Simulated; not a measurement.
# ZrCo3B2, LDA: a self-consistent calculation at fixed positions

Program: an electronic-structure code (development build), plane waves with its own PAW datasets. The cell is a known structure type with other elements put in, at an estimated volume. It was generated, and needn't be a real material.

## Input

Lengths are in Å, energies in eV and positions fractional. Keys for the starting density, mixing and convergence are left out.

```yaml
crystal:
  lattice:
    - [2.448496, 4.240915, 0.0]
    - [-2.448496, 4.240915, 0.0]
    - [0.0, 0.0, 2.905619]
  atoms:
    - { symbol: Zr, position: [0.0, 0.0, 0.0] }
    - { symbol: Co, position: [0.5, 0.5, 0.5] }
    - { symbol: Co, position: [0.5, 0.0, 0.5] }
    - { symbol: Co, position: [0.0, 0.5, 0.5] }
    - { symbol: B, position: [0.3333, 0.3334, 0.0] }
    - { symbol: B, position: [0.6666, 0.6667, 0.0] }
kpoints:
  mp_grid: { grid: [4, 4, 6], shift: [0.0, 0.0, 0.0] }
magnetization:
  spin_polarized: false
scf:
  occupations: { method: cold, width: 0.0146 }
  lower_state_search: "off"
hamiltonian:
  pseudopotentials: { kind: paw }
  xc: lda
basis:
  ecutwfc: 420
```

## Result

- Free energy: -19569.3774 eV per cell, -3261.5629 eV per atom (its zero depends on the PAW datasets)
- Energy extrapolated to zero smearing: -19569.3773 eV per cell
- Valence electrons: 69
- k-points at the start of the run: 28
- Spin: not polarised

Electrons near each atom are the smooth valence density's integral over a sphere (radii in Å: Zr 1.40, Co 1.39, B 1.15). The spheres may overlap, only waves up to 11 Å⁻¹ are summed, and the values aren't ionic charges.

| Atom | Electrons |
|---|---|
| Zr 1 | 10.10 |
| Co 2 | 17.68 |
| Co 3 | 17.68 |
| Co 4 | 17.68 |
| B 5 | 3.25 |
| B 6 | 3.25 |

Long-wave Fourier components of the smooth valence density, as its integral over the cell times exp(-iG·r), in electrons:

| h k l | d, Å | Re | Im |
|---|---|---|---|
| 0 1 0 | 4.241 | -8.35 | 0.00 |
| 1 0 0 | 4.241 | -8.35 | 0.00 |
| 1 1 0 | 4.241 | -8.35 | 0.00 |
| 0 0 1 | 2.906 | -29.0 | 0.00 |
| 1 -1 0 | 2.449 | -4.88 | 0.00 |
| 1 2 0 | 2.449 | -4.88 | 0.00 |
| 2 1 0 | 2.449 | -4.88 | 0.00 |
| 0 1 1 | 2.397 | 14.4 | 0.00 |
| 0 1 -1 | 2.397 | 14.4 | 0.00 |
| 1 0 1 | 2.397 | 14.4 | 0.00 |
| 1 0 -1 | 2.397 | 14.4 | 0.00 |
| 1 1 1 | 2.397 | 14.4 | 0.00 |
| 1 1 -1 | 2.397 | 14.4 | 0.00 |
| 0 2 0 | 2.120 | 32.9 | 0.00 |

This state isn't known to be the ground state.
